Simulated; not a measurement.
# SnS2, r2SCAN: a self-consistent calculation at fixed positions

Program: an electronic-structure code (development build), plane waves with its own PAW datasets. The cell matches entry 7038078 of the Crystallography Open Database, at 1.010 times its volume per atom.

## Input

Lengths are in Å, energies in eV and positions fractional. Keys for the starting density, mixing and convergence are left out.

```yaml
crystal:
  lattice:
    - [3.55078028, 0.0, 0.0]
    - [-1.77539014, 3.07506523, 0.0]
    - [0.0, 0.0, 5.19251948]
  atoms:
    - { symbol: Sn, position: [0.0, 0.0, 0.0] }
    - { symbol: S, position: [0.6667, 0.3333, 0.2775] }
    - { symbol: S, position: [0.3333, 0.6667, 0.7225] }
kpoints:
  mp_grid: { grid: [6, 6, 4], shift: [0.0, 0.0, 0.0] }
magnetization:
  spin_polarized: false
scf:
  occupations: { method: fermi_dirac }
  lower_state_search: "off"
hamiltonian:
  pseudopotentials: { kind: paw }
  xc: r2scan
basis:
  ecutwfc: 500
```

## Result

- Free energy: -7851.2729 eV per cell, -2617.0910 eV per atom (its zero depends on the PAW datasets)
- Energy extrapolated to zero smearing: -7851.2728 eV per cell
- Valence electrons: 26
- k-points at the start of the run: 47
- Spin: not polarised

Electrons near each atom are the smooth valence density's integral over a sphere (radii in Å: Sn 1.40, S 1.32). The spheres may overlap, only waves up to 11 Å⁻¹ are summed, and the values aren't ionic charges.

| Atom | Electrons |
|---|---|
| Sn 1 | 12.40 |
| S 2 | 5.45 |
| S 3 | 5.45 |

Long-wave Fourier components of the smooth valence density, as its integral over the cell times exp(-iG·r), in electrons:

| h k l | d, Å | Re | Im |
|---|---|---|---|
| 0 0 1 | 5.192 | 9.65 | 0.00 |
| 1 -1 0 | 3.075 | 5.49 | 0.00 |
| 0 1 0 | 3.075 | 5.50 | 0.00 |
| 1 0 0 | 3.075 | 5.50 | 0.00 |
| 1 -1 1 | 2.646 | 3.98 | 0.00 |
| 1 -1 -1 | 2.646 | 11.1 | 0.00 |
| 0 1 1 | 2.646 | 3.98 | 0.00 |
| 0 1 -1 | 2.646 | 11.1 | 0.00 |
| 1 0 1 | 2.646 | 11.1 | 0.00 |
| 1 0 -1 | 2.646 | 3.98 | 0.00 |
| 0 0 2 | 2.596 | 3.39 | 0.00 |
| 1 -1 2 | 1.984 | 6.27 | 0.00 |
| 1 -1 -2 | 1.984 | 5.61 | 0.00 |
| 0 1 2 | 1.984 | 6.27 | 0.00 |

This state isn't known to be the ground state.
